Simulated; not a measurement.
# H8Na2Ga2, r2SCAN: a self-consistent calculation at fixed positions

Program: an electronic-structure code (development build), plane waves with its own PAW datasets. The cell is a known structure type with other elements put in, at an estimated volume, with no exact symmetry. It was generated, and needn't be a real material.

## Input

Lengths are in Å, energies in eV and positions fractional. Keys for the starting density, mixing and convergence are left out.

```yaml
crystal:
  lattice:
    - [3.34324048, 3.15909899, 0.10752401]
    - [3.41187914, -3.23375889, 0.04171605]
    - [-0.14970154, -0.07180228, -7.05506393]
  atoms:
    - { symbol: H, position: [0.207219, 0.206526, 0.751961] }
    - { symbol: H, position: [0.803691, 0.813639, 0.26521] }
    - { symbol: H, position: [0.208947, 0.177266, 0.25949] }
    - { symbol: H, position: [0.823242, 0.831302, 0.744604] }
    - { symbol: H, position: [0.693663, 0.287812, 0.582431] }
    - { symbol: H, position: [0.284656, 0.690179, 0.066272] }
    - { symbol: H, position: [0.310833, 0.677706, 0.417751] }
    - { symbol: H, position: [0.692021, 0.285573, 0.923899] }
    - { symbol: Na, position: [0.357796, 0.647017, 0.767876] }
    - { symbol: Na, position: [0.666574, 0.361805, 0.244449] }
    - { symbol: Ga, position: [0.835673, 0.158721, 0.759878] }
    - { symbol: Ga, position: [0.158877, 0.837333, 0.232914] }
kpoints:
  mp_grid: { grid: [4, 4, 3], shift: [0.0, 0.5, 0.0] }
magnetization:
  spin_polarized: false
scf:
  occupations: { method: fermi_dirac }
  lower_state_search: "off"
hamiltonian:
  pseudopotentials: { kind: paw }
  xc: r2scan
basis:
  ecutwfc: 500
```

## Result

- Free energy: -10686.7508 eV per cell, -890.5626 eV per atom (its zero depends on the PAW datasets)
- Energy extrapolated to zero smearing: -10686.7508 eV per cell
- Valence electrons: 52
- k-points at the start of the run: 24
- Spin: not polarised

Electrons near each atom are the smooth valence density's integral over a sphere (radii in Å: H 0.66, Na 1.40, Ga 1.40). The spheres may overlap, only waves up to 11 Å⁻¹ are summed, and the values aren't ionic charges.

| Atom | Electrons |
|---|---|
| H 1 | 0.65 |
| H 2 | 0.67 |
| H 3 | 0.68 |
| H 4 | 0.71 |
| H 5 | 0.73 |
| H 6 | 0.75 |
| H 7 | 0.68 |
| H 8 | 0.76 |
| Na 9 | 8.21 |
| Na 10 | 8.21 |
| Ga 11 | 12.71 |
| Ga 12 | 12.55 |

Long-wave Fourier components of the smooth valence density, as the integral over the cell of the density times exp(-iG·r), in electrons:

| h k l | d, Å | Re | Im |
|---|---|---|---|
| 0 0 1 | 7.049 | 3.07 | 0.07 |
| 0 1 0 | 4.693 | 2.40 | 0.22 |
| 1 0 0 | 4.589 | 2.90 | 0.72 |
| 0 1 -1 | 3.933 | -7.42 | 0.19 |
| 1 0 -1 | 3.927 | 7.28 | 0.18 |
| 0 1 1 | 3.880 | 7.85 | 1.46 |
| 1 0 1 | 3.769 | -6.44 | -1.99 |
| 0 0 2 | 3.524 | -34.6 | 0.50 |
| 1 1 0 | 3.375 | 33.8 | -0.22 |
| 1 -1 0 | 3.195 | -11.5 | 0.24 |
| 1 1 -1 | 3.097 | 4.01 | -0.17 |
| 1 1 1 | 2.993 | 1.31 | 0.20 |
| 1 -1 -1 | 2.934 | 26.7 | -0.43 |
| 1 -1 1 | 2.887 | -28.9 | 0.50 |

This state isn't known to be the ground state.
